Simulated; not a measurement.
# SiF2, CAM-B3LYP: a self-consistent calculation at fixed positions

Program: an electronic-structure code (development build), plane waves with its own PAW datasets. The system is an isolated atom, molecule or cluster in a periodic box.

## Input

Lengths are in Å, energies in eV and positions fractional. Keys for the starting density, mixing and convergence are left out.

```yaml
crystal:
  lattice:
    - [12.166475, 0.0, 0.0]
    - [0.0, 12.034896, 0.0]
    - [0.0, 0.0, 10.810739]
  atoms:
    - { symbol: Si, position: [0.558842747, 0.565415661, 0.483794624] }
    - { symbol: F, position: [0.429884347, 0.550883361, 0.516205376] }
    - { symbol: F, position: [0.570115653, 0.434584339, 0.495190488] }
kpoints:
  mp_grid: { grid: [1, 1, 1], shift: [0, 0, 0] }
magnetization:
  spin_polarized: false
scf:
  occupations: { method: fermi_dirac, width: 0.0996 }
hamiltonian:
  pseudopotentials: { kind: paw }
  xc: cam_b3lyp
basis:
  ecutwfc: 420
```

## Result

- Free energy: -2261.2427 eV per cell, -753.7476 eV per atom (its zero depends on the PAW datasets)
- Valence electrons: 18
- k-points at the start of the run: 1
- Spin: not polarised

Electrons near each atom are the smooth valence density's integral over a sphere (radii in Å: Si 1.40, F 0.96). The spheres may overlap, only waves up to 11 Å⁻¹ are summed, and the values aren't ionic charges.

| Atom | Electrons |
|---|---|
| Si 1 | 5.23 |
| F 2 | 6.80 |
| F 3 | 6.81 |

Long-wave Fourier components of the smooth valence density, as its integral over the cell times exp(-iG·r), in electrons:

| h k l | d, Å | Re | Im |
|---|---|---|---|
| 1 0 0 | 12.166 | -15.8 | 1.21 |
| 0 1 0 | 12.035 | -16.2 | 0.74 |
| 0 0 1 | 10.811 | -17.3 | 0.16 |
| 1 1 0 | 8.556 | 15.9 | -1.49 |
| 1 -1 0 | 8.556 | 12.6 | -0.29 |
| 1 0 1 | 8.081 | 15.8 | -1.27 |
| 1 0 -1 | 8.081 | 14.7 | -0.95 |
| 0 1 1 | 8.042 | 15.4 | -0.82 |
| 0 1 -1 | 8.042 | 15.7 | -0.42 |
| 1 1 1 | 6.709 | -15.7 | 1.63 |
| 1 1 -1 | 6.709 | -15.0 | 1.00 |
| 1 -1 1 | 6.709 | -12.7 | 0.39 |
| 1 -1 -1 | 6.709 | -11.5 | 0.25 |
| 2 0 0 | 6.083 | 10.3 | -1.77 |

This state isn't known to be the ground state.
